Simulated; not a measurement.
# Zr2W4, r2SCAN: a self-consistent calculation at fixed positions

Program: an electronic-structure code (development build), plane waves with its own PAW datasets. The cell is a known structure type with other elements put in, at an estimated volume. It was generated, and needn't be a real material.

## Input

Lengths are in Å, energies in eV and positions fractional. Keys for the starting density, mixing and convergence are left out.

```yaml
crystal:
  lattice:
    - [0.0, 3.678586, 3.678586]
    - [3.678586, 0.0, 3.678586]
    - [3.678586, 3.678586, 0.0]
  atoms:
    - { symbol: Zr, position: [0.0, 0.0, 0.0] }
    - { symbol: Zr, position: [0.25, 0.25, 0.25] }
    - { symbol: W, position: [0.625, 0.625, 0.625] }
    - { symbol: W, position: [0.125, 0.625, 0.625] }
    - { symbol: W, position: [0.625, 0.625, 0.125] }
    - { symbol: W, position: [0.625, 0.125, 0.625] }
kpoints:
  mp_grid: { grid: [4, 4, 4], shift: [0.0, 0.0, 0.0] }
magnetization:
  spin_polarized: false
scf:
  occupations: { method: methfessel_paxton, width: 0.0525 }
  lower_state_search: "off"
hamiltonian:
  pseudopotentials: { kind: paw }
  xc: r2scan
basis:
  ecutwfc: 500
```

## Result

- Free energy: -49979.2249 eV per cell, -8329.8708 eV per atom (its zero depends on the PAW datasets)
- Energy extrapolated to zero smearing: -49979.2249 eV per cell
- Valence electrons: 80
- k-points at the start of the run: 8
- Spin: not polarised

Electrons near each atom are the smooth valence density's integral over a sphere (radii in Å: Zr 1.40, W 1.40). The spheres may overlap, only waves up to 11 Å⁻¹ are summed, and the values aren't ionic charges.

| Atom | Electrons |
|---|---|
| Zr 1 | 10.18 |
| Zr 2 | 10.18 |
| W 3 | 13.01 |
| W 4 | 13.01 |
| W 5 | 13.01 |
| W 6 | 13.01 |

Long-wave Fourier components of the smooth valence density, as its integral over the cell times exp(-iG·r), in electrons:

| h k l | d, Å | Re | Im |
|---|---|---|---|
| 0 1 0 | 4.248 | -5.96 | 5.96 |
| 1 0 0 | 4.248 | -5.96 | 5.96 |
| 0 0 1 | 4.248 | -5.96 | 5.96 |
| 1 1 1 | 4.248 | -5.96 | -5.96 |
| 1 -1 0 | 2.601 | 9.83 | 0.00 |
| 0 1 -1 | 2.601 | 9.83 | 0.00 |
| 1 0 -1 | 2.601 | 9.83 | 0.00 |
| 1 2 1 | 2.601 | 9.83 | 0.00 |
| 2 1 1 | 2.601 | 9.83 | 0.00 |
| 1 1 2 | 2.601 | 9.83 | 0.00 |
| 0 2 1 | 2.218 | 10.5 | 10.5 |
| 2 0 1 | 2.218 | 10.5 | 10.5 |
| 1 1 -1 | 2.218 | 10.5 | -10.5 |
| 1 2 0 | 2.218 | 10.5 | 10.5 |

This state isn't known to be the ground state.
